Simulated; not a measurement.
# Sc2As2Si8, r2SCAN: a self-consistent calculation at fixed positions

Program: an electronic-structure code (development build), plane waves with its own PAW datasets. The cell is a known structure type with other elements put in, at an estimated volume. It was generated, and needn't be a real material.

## Input

Lengths are in Å, energies in eV and positions fractional. Keys for the starting density, mixing and convergence are left out.

```yaml
crystal:
  lattice:
    - [-3.817633, 3.817633, 3.420981]
    - [3.817633, -3.817633, 3.420981]
    - [3.817633, 3.817633, -3.420981]
  atoms:
    - { symbol: Sc, position: [0.875, 0.125, 0.75] }
    - { symbol: Sc, position: [0.125, 0.875, 0.25] }
    - { symbol: As, position: [0.625, 0.375, 0.25] }
    - { symbol: As, position: [0.375, 0.625, 0.75] }
    - { symbol: Si, position: [0.6322, 0.1989, 0.4333] }
    - { symbol: Si, position: [0.1989, 0.2656, 0.5667] }
    - { symbol: Si, position: [0.2656, 0.1989, 0.0667] }
    - { symbol: Si, position: [0.1989, 0.6322, 0.9333] }
    - { symbol: Si, position: [0.3678, 0.8011, 0.5667] }
    - { symbol: Si, position: [0.8011, 0.3678, 0.0667] }
    - { symbol: Si, position: [0.7344, 0.8011, 0.9333] }
    - { symbol: Si, position: [0.8011, 0.7344, 0.4333] }
kpoints:
  mp_grid: { grid: [4, 4, 4], shift: [0.5, 0.5, 0.5] }
magnetization:
  spin_polarized: false
scf:
  occupations: { method: fermi_dirac, width: 0.0334 }
  lower_state_search: "off"
hamiltonian:
  pseudopotentials: { kind: paw }
  xc: r2scan
basis:
  ecutwfc: 500
```

## Result

- Free energy: -19092.2349 eV per cell, -1591.0196 eV per atom (its zero depends on the PAW datasets)
- Energy extrapolated to zero smearing: -19092.2234 eV per cell
- Valence electrons: 84
- k-points at the start of the run: 11
- Spin: not polarised

Electrons near each atom are the smooth valence density's integral over a sphere (radii in Å: Sc 1.40, As 1.40, Si 1.40). The spheres may overlap, only waves up to 11 Å⁻¹ are summed, and the values aren't ionic charges.

| Atom | Electrons |
|---|---|
| Sc 1 | 10.24 |
| Sc 2 | 10.24 |
| As 3 | 16.31 |
| As 4 | 16.31 |
| Si 5 | 4.22 |
| Si 6 | 4.22 |
| Si 7 | 4.22 |
| Si 8 | 4.22 |
| Si 9 | 4.22 |
| Si 10 | 4.22 |
| Si 11 | 4.22 |
| Si 12 | 4.22 |

Long-wave Fourier components of the smooth valence density, as its integral over the cell times exp(-iG·r), in electrons:

| h k l | d, Å | Re | Im |
|---|---|---|---|
| 0 1 0 | 5.096 | -6.25 | 0.00 |
| 0 1 -1 | 5.096 | 6.25 | 0.00 |
| 1 0 0 | 5.096 | -6.25 | 0.00 |
| 1 0 -1 | 5.096 | -6.25 | 0.00 |
| 1 -1 -1 | 3.818 | 40.9 | 0.00 |
| 1 -1 1 | 3.818 | -40.9 | 0.00 |
| 2 -1 -1 | 3.055 | -8.06 | 0.00 |
| 0 1 1 | 3.055 | -8.06 | 0.00 |
| 0 1 -2 | 3.055 | 8.06 | 0.00 |
| 1 0 1 | 3.055 | 8.06 | 0.00 |
| 1 0 -2 | 3.055 | 8.06 | 0.00 |
| 1 -2 0 | 3.055 | 8.06 | 0.00 |
| 1 -2 1 | 3.055 | 8.06 | 0.00 |
| 2 -1 0 | 3.055 | 8.06 | 0.00 |

This state isn't known to be the ground state.
